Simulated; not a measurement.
# Sm2O2Cl2, a composed functional: a self-consistent calculation at fixed positions

Program: an electronic-structure code (development build), plane waves with its own PAW datasets. The cell matches entry 9009181 of the Crystallography Open Database, at 1.005 times its volume per atom.

## Input

Lengths are in Å, energies in eV and positions fractional. Keys for the starting density, mixing and convergence are left out.

```yaml
crystal:
  lattice:
    - [3.988593, 0.0, 0.0]
    - [0.0, 3.988593, 0.0]
    - [0.0, 0.0, 6.732129]
  atoms:
    - { symbol: Sm, position: [0.0, 0.5, 0.17], spin: 5.0 }
    - { symbol: Sm, position: [0.5, 0.0, 0.83], spin: 5.0 }
    - { symbol: O, position: [0.0, 0.0, 0.0] }
    - { symbol: O, position: [0.5, 0.5, 0.0] }
    - { symbol: Cl, position: [0.0, 0.5, 0.63] }
    - { symbol: Cl, position: [0.5, 0.0, 0.37] }
kpoints:
  mp_grid: { grid: [5, 5, 3], shift: [0, 0, 0] }
magnetization:
  spin_polarized: true
scf:
  occupations: { method: gaussian, width: 0.0735 }
hamiltonian:
  pseudopotentials: { kind: paw }
  xc:
    exchange: pbe
    correlation: pbe
    exx: [{ coeff: 0.256, omega: 0.48 }, { coeff: 0.11 }]
basis:
  ecutwfc: 420
```

## Result

- Free energy: -19799.7398 eV per cell, -3299.9566 eV per atom (its zero depends on the PAW datasets)
- Energy extrapolated to zero smearing: -19799.7398 eV per cell
- Valence electrons: 58
- k-points at the start of the run: 12
- Spin: collinear
- Total spin moment of the cell: about 10.0 μB

Electrons near each atom are the smooth valence density's integral over a sphere (radii in Å: Sm 1.40, O 0.95, Cl 1.28). The spheres may overlap, only waves up to 11 Å⁻¹ are summed, and the values aren't ionic charges. The spin moments are the program's own, from other spheres that don't overlap.

| Atom | Electrons | Spin moment, μB |
|---|---|---|
| Sm 1 | 13.61 | 4.89 |
| Sm 2 | 13.61 | 4.89 |
| O 3 | 5.78 | -0.04 |
| O 4 | 5.78 | -0.04 |
| Cl 5 | 6.28 | -0.01 |
| Cl 6 | 6.28 | -0.01 |

Long-wave Fourier components of the smooth valence density, as its integral over the cell times exp(-iG·r), in electrons:

| h k l | d, Å | Re | Im |
|---|---|---|---|
| 0 0 1 | 6.732 | 16.3 | 0.00 |
| 0 1 1 | 3.432 | 0.00 | 10.8 |
| 0 1 -1 | 3.432 | 0.00 | -10.8 |
| 1 0 1 | 3.432 | 0.00 | -10.8 |
| 1 0 -1 | 3.432 | 0.00 | 10.8 |
| 0 0 2 | 3.366 | -0.81 | 0.00 |
| 1 1 0 | 2.820 | -13.8 | -0.01 |
| 1 -1 0 | 2.820 | -13.8 | 0.01 |
| 1 1 1 | 2.601 | 5.00 | -0.01 |
| 1 1 -1 | 2.601 | 5.00 | -0.01 |
| 1 -1 1 | 2.601 | 5.00 | 0.01 |
| 1 -1 -1 | 2.601 | 5.00 | 0.01 |
| 0 1 2 | 2.572 | -0.02 | 17.8 |
| 0 1 -2 | 2.572 | 0.02 | -17.8 |

This state isn't known to be the ground state. An open f shell has many self-consistent states, and a run often ends in a higher one.
